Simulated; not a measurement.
# ZnPtC6N6, r2SCAN: a self-consistent calculation at fixed positions

Program: an electronic-structure code (development build), plane waves with its own PAW datasets. The cell matches entry 4100932 of the Crystallography Open Database, at 0.964 times its volume per atom.

## Input

Lengths are in Å, energies in eV and positions fractional. Keys for the starting density, mixing and convergence are left out.

```yaml
crystal:
  lattice:
    - [0.0, 5.19495186, 5.19495186]
    - [5.19495186, 0.0, 5.19495186]
    - [5.19495186, 5.19495186, 0.0]
  atoms:
    - { symbol: Zn, position: [0.5, 0.5, 0.5] }
    - { symbol: Pt, position: [0.0, 0.0, 0.0] }
    - { symbol: C, position: [0.1931, 0.1931, 0.8069] }
    - { symbol: C, position: [0.8069, 0.8069, 0.1931] }
    - { symbol: C, position: [0.8069, 0.1931, 0.1931] }
    - { symbol: C, position: [0.1931, 0.8069, 0.8069] }
    - { symbol: C, position: [0.1931, 0.8069, 0.1931] }
    - { symbol: C, position: [0.8069, 0.1931, 0.8069] }
    - { symbol: "N", position: [0.2967, 0.2967, 0.7033] }
    - { symbol: "N", position: [0.7033, 0.7033, 0.2967] }
    - { symbol: "N", position: [0.7033, 0.2967, 0.2967] }
    - { symbol: "N", position: [0.2967, 0.7033, 0.7033] }
    - { symbol: "N", position: [0.2967, 0.7033, 0.2967] }
    - { symbol: "N", position: [0.7033, 0.2967, 0.7033] }
kpoints:
  mp_grid: { grid: [3, 3, 3], shift: [0.0, 0.0, 0.0] }
magnetization:
  spin_polarized: false
scf:
  occupations: { method: fermi_dirac }
  lower_state_search: "off"
hamiltonian:
  pseudopotentials: { kind: paw }
  xc: r2scan
basis:
  ecutwfc: 500
```

## Result

- Free energy: -19674.8752 eV per cell, -1405.3482 eV per atom (its zero depends on the PAW datasets)
- Energy extrapolated to zero smearing: -19674.8752 eV per cell
- Valence electrons: 84
- k-points at the start of the run: 4
- Spin: not polarised

Electrons near each atom are the smooth valence density's integral over a sphere (radii in Å: Zn 1.40, Pt 1.40, C 1.06, N 1.02). The spheres may overlap, only waves up to 11 Å⁻¹ are summed, and the values aren't ionic charges.

| Atom | Electrons |
|---|---|
| Zn 1 | 11.50 |
| Pt 2 | 17.87 |
| C 3 | 5.04 |
| C 4 | 5.04 |
| C 5 | 5.04 |
| C 6 | 5.04 |
| C 7 | 5.04 |
| C 8 | 5.04 |
| N 9 | 5.57 |
| N 10 | 5.57 |
| N 11 | 5.57 |
| N 12 | 5.57 |
| N 13 | 5.57 |
| N 14 | 5.57 |

Long-wave Fourier components of the smooth valence density, as its integral over the cell times exp(-iG·r), in electrons:

| h k l | d, Å | Re | Im |
|---|---|---|---|
| 0 0 1 | 5.999 | 4.04 | 0.00 |
| 0 1 0 | 5.999 | 4.04 | 0.00 |
| 1 0 0 | 5.999 | 4.04 | 0.00 |
| 1 1 1 | 5.999 | 4.04 | 0.00 |
| 0 1 1 | 5.195 | 43.5 | 0.00 |
| 1 0 1 | 5.195 | 43.5 | 0.00 |
| 1 1 0 | 5.195 | 43.5 | 0.00 |
| 0 1 -1 | 3.673 | 13.8 | 0.00 |
| 1 0 -1 | 3.673 | 13.8 | 0.00 |
| 1 1 2 | 3.673 | 13.8 | 0.00 |
| 1 2 1 | 3.673 | 13.8 | 0.00 |
| 1 -1 0 | 3.673 | 13.8 | 0.00 |
| 2 1 1 | 3.673 | 13.8 | 0.00 |
| 0 1 2 | 3.133 | 3.10 | 0.00 |

This state isn't known to be the ground state.
